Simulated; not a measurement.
# Tm6Sb2Fe, r2SCAN: a self-consistent calculation at fixed positions

Program: an electronic-structure code (development build), plane waves with its own PAW datasets. The cell is a known structure type with other elements put in, at an estimated volume. It was generated, and needn't be a real material.

## Input

Lengths are in Å, energies in eV and positions fractional. Keys for the starting density, mixing and convergence are left out.

```yaml
crystal:
  lattice:
    - [4.03375962, 6.98667197, 0.0]
    - [-4.03375962, 6.98667197, 0.0]
    - [0.0, 0.0, 4.18634796]
  atoms:
    - { symbol: Tm, position: [0.234, 0.766, 0.0], spin: 2.0 }
    - { symbol: Tm, position: [0.766, 0.0, 0.0], spin: -2.0 }
    - { symbol: Tm, position: [0.0, 0.234, 0.0], spin: 2.0 }
    - { symbol: Sb, position: [0.3333, 0.3334, 0.0], spin: 0.0 }
    - { symbol: Sb, position: [0.6667, 0.6666, 0.0], spin: 0.0 }
    - { symbol: Tm, position: [0.605, 0.395, 0.5], spin: -2.0 }
    - { symbol: Tm, position: [0.395, 0.0, 0.5], spin: 2.0 }
    - { symbol: Tm, position: [0.0, 0.605, 0.5], spin: -2.0 }
    - { symbol: Fe, position: [0.0, 0.0, 0.5], spin: 4.0 }
kpoints:
  mp_grid: { grid: [3, 3, 4], shift: [0.0, 0.0, 0.0] }
magnetization:
  spin_polarized: true
scf:
  occupations: { method: fermi_dirac, width: 0.1275 }
hamiltonian:
  pseudopotentials: { kind: paw }
  xc: r2scan
basis:
  ecutwfc: 500
```

## Result

- Free energy: -95027.0084 eV per cell, -10558.5565 eV per atom (its zero depends on the PAW datasets)
- Energy extrapolated to zero smearing: -95026.6244 eV per cell
- Valence electrons: 184
- k-points at the start of the run: 19 (the crystal's symmetry wasn't imposed)
- Spin: collinear
- Total spin moment of the cell: about -0.6 μB

Electrons near each atom are the smooth valence density's integral over a sphere (radii in Å: Tm 1.40, Sb 1.40, Fe 1.40). The spheres may overlap, only waves up to 11 Å⁻¹ are summed, and the values aren't ionic charges. The spin moments are the program's own, from other spheres that don't overlap.

| Atom | Electrons | Spin moment, μB |
|---|---|---|
| Tm 1 | 20.87 | 1.47 |
| Tm 2 | 20.87 | -1.86 |
| Tm 3 | 20.87 | 1.47 |
| Sb 4 | 13.36 | -0.01 |
| Sb 5 | 13.36 | -0.01 |
| Tm 6 | 20.77 | -1.73 |
| Tm 7 | 20.77 | 1.40 |
| Tm 8 | 20.77 | -1.74 |
| Fe 9 | 15.57 | 2.55 |

Long-wave Fourier components of the smooth valence density, as its integral over the cell times exp(-iG·r), in electrons:

| h k l | d, Å | Re | Im |
|---|---|---|---|
| 1 0 0 | 6.987 | 14.7 | 0.00 |
| 0 1 0 | 6.987 | 14.7 | 0.00 |
| 1 1 0 | 6.987 | 14.7 | 0.00 |
| 0 0 1 | 4.186 | 8.99 | 0.00 |
| 1 -1 0 | 4.034 | -2.93 | -7.32 |
| 2 1 0 | 4.034 | -2.93 | 7.32 |
| 1 2 0 | 4.034 | -2.94 | -7.32 |
| 0 1 1 | 3.591 | 7.82 | 0.00 |
| 0 1 -1 | 3.591 | 7.81 | -0.01 |
| 1 0 1 | 3.591 | 7.83 | 0.01 |
| 1 0 -1 | 3.591 | 7.83 | 0.00 |
| 1 1 1 | 3.591 | 7.82 | 0.00 |
| 1 1 -1 | 3.591 | 7.83 | 0.00 |
| 2 0 0 | 3.493 | 11.4 | -0.01 |

A later search on this cell and these settings reached a state 3.1 meV per atom lower, so the state above isn't the ground state. An open f shell has many self-consistent states, and a run often ends in a higher one.
